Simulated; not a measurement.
# Zn2AgAu, PBE: a self-consistent calculation at fixed positions

Program: an electronic-structure code (development build), plane waves with its own PAW datasets. The cell matches entry 2310025 of the Crystallography Open Database, at 0.990 times its volume per atom.

## Input

Lengths are in Å, energies in eV and positions fractional. Keys for the starting density, mixing and convergence are left out.

```yaml
crystal:
  lattice:
    - [0.0, 3.136979, 3.136979]
    - [3.136979, 0.0, 3.136979]
    - [3.136979, 3.136979, 0.0]
  atoms:
    - { symbol: Zn, position: [0.25, 0.25, 0.25] }
    - { symbol: Zn, position: [0.75, 0.75, 0.75] }
    - { symbol: Ag, position: [0.0, 0.0, 0.0] }
    - { symbol: Au, position: [0.5, 0.5, 0.5] }
kpoints:
  mp_grid: { grid: [5, 5, 5], shift: [0.0, 0.0, 0.0] }
magnetization:
  spin_polarized: false
scf:
  occupations: { method: fermi_dirac }
  lower_state_search: "off"
hamiltonian:
  pseudopotentials: { kind: paw }
  xc: pbe
basis:
  ecutwfc: 420
```

## Result

- Free energy: -27378.5445 eV per cell, -6844.6361 eV per atom (its zero depends on the PAW datasets)
- Energy extrapolated to zero smearing: -27378.5252 eV per cell
- Valence electrons: 62
- k-points at the start of the run: 10
- Spin: not polarised

Electrons near each atom are the smooth valence density's integral over a sphere (radii in Å: Zn 1.40, Ag 1.40, Au 1.40). The spheres may overlap, only waves up to 11 Å⁻¹ are summed, and the values aren't ionic charges.

| Atom | Electrons |
|---|---|
| Zn 1 | 11.44 |
| Zn 2 | 11.44 |
| Ag 3 | 18.20 |
| Au 4 | 17.95 |

Long-wave Fourier components of the smooth valence density, as its integral over the cell times exp(-iG·r), in electrons:

| h k l | d, Å | Re | Im |
|---|---|---|---|
| 0 0 1 | 3.622 | 0.69 | 0.00 |
| 0 1 0 | 3.622 | 0.69 | 0.00 |
| 1 0 0 | 3.622 | 0.69 | 0.00 |
| 1 1 1 | 3.622 | 0.69 | 0.00 |
| 0 1 1 | 3.137 | 7.93 | 0.00 |
| 1 0 1 | 3.137 | 7.93 | 0.00 |
| 1 1 0 | 3.137 | 7.93 | 0.00 |
| 0 1 -1 | 2.218 | 31.5 | 0.00 |
| 1 0 -1 | 2.218 | 31.5 | 0.00 |
| 1 1 2 | 2.218 | 31.5 | 0.00 |
| 1 2 1 | 2.218 | 31.5 | 0.00 |
| 1 -1 0 | 2.218 | 31.5 | 0.00 |
| 2 1 1 | 2.218 | 31.5 | 0.00 |
| 0 1 2 | 1.892 | 1.35 | 0.00 |

This state isn't known to be the ground state.
